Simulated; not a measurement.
# RuCo3N2, PBE +U: a self-consistent calculation at fixed positions

Program: an electronic-structure code (development build), plane waves with its own PAW datasets. The cell is a crystal's, with a point defect. It was generated, and needn't be a real material.

## Input

Lengths are in Å, energies in eV and positions fractional. Keys for the starting density, mixing and convergence are left out.

```yaml
crystal:
  lattice:
    - [3.000879, -0.00756, 0.050887]
    - [-0.012202, 4.738986, -0.011945]
    - [0.077472, -0.011267, 4.413899]
  atoms:
    - { symbol: Ru, position: [0.980698, 0.368994, 0.289919], spin: 2.0 }
    - { symbol: Co, position: [0.493623, 0.169634, 0.729374], spin: -3.0 }
    - { symbol: Co, position: [0.019974, 0.683884, 0.767935], spin: 3.0 }
    - { symbol: Co, position: [0.516802, 0.836777, 0.216667], spin: -3.0 }
    - { symbol: "N", position: [0.014062, 0.983519, 0.990579] }
    - { symbol: "N", position: [0.453816, 0.526483, 0.452845] }
kpoints:
  mp_grid: { grid: [6, 4, 4], shift: [0.5, 0.0, 0.5] }
magnetization:
  spin_polarized: true
scf:
  occupations: { method: fermi_dirac, width: 0.0377 }
hamiltonian:
  pseudopotentials: { kind: paw }
  xc: pbe
  hubbard:
    projectors: all-electron-ortho-atomic
    sites:
      - { species: Co, l: d, u_eff: 5.98 }
      - { species: Ru, l: d, u_eff: 2.61 }
    double_counting: amf
total_charge: -1
basis:
  ecutwfc: 420
```

## Result

- Free energy: -22009.4646 eV per cell, -3668.2441 eV per atom (its zero depends on the PAW datasets)
- Energy extrapolated to zero smearing: -22009.4622 eV per cell
- Valence electrons: 78
- k-points at the start of the run: 48
- Spin: collinear
- Total spin moment of the cell: about -0.1 μB

Electrons near each atom are the smooth valence density's integral over a sphere (radii in Å: Ru 1.40, Co 1.39, N 1.02). The spheres may overlap, only waves up to 11 Å⁻¹ are summed, and the values aren't ionic charges. The spin moments are the program's own, from other spheres that don't overlap.

| Atom | Electrons | Spin moment, μB |
|---|---|---|
| Ru 1 | 16.25 | 0.03 |
| Co 2 | 16.94 | -0.01 |
| Co 3 | 17.47 | -0.07 |
| Co 4 | 17.68 | -0.02 |
| N 5 | 5.26 | 0.00 |
| N 6 | 5.47 | -0.01 |

Long-wave Fourier components of the smooth valence density, as its integral over the cell times exp(-iG·r), in electrons:

| h k l | d, Å | Re | Im |
|---|---|---|---|
| 0 1 0 | 4.739 | 0.24 | 4.99 |
| 0 0 1 | 4.412 | -0.09 | 1.68 |
| 0 1 -1 | 3.237 | 5.26 | 4.44 |
| 0 1 1 | 3.221 | 11.7 | 9.35 |
| 1 0 0 | 2.999 | -2.78 | -0.83 |
| 1 -1 0 | 2.540 | -16.7 | -3.59 |
| 1 1 0 | 2.529 | -15.1 | 5.34 |
| 1 0 1 | 2.521 | 7.67 | 4.56 |
| 1 0 -1 | 2.442 | 0.06 | -3.73 |
| 0 2 0 | 2.369 | -13.5 | -0.54 |
| 1 -1 1 | 2.232 | 32.9 | -1.50 |
| 1 1 1 | 2.219 | -32.1 | 0.66 |
| 0 0 2 | 2.206 | -31.0 | 0.38 |
| 1 -1 -1 | 2.172 | -30.7 | 0.62 |

This state isn't known to be the ground state.
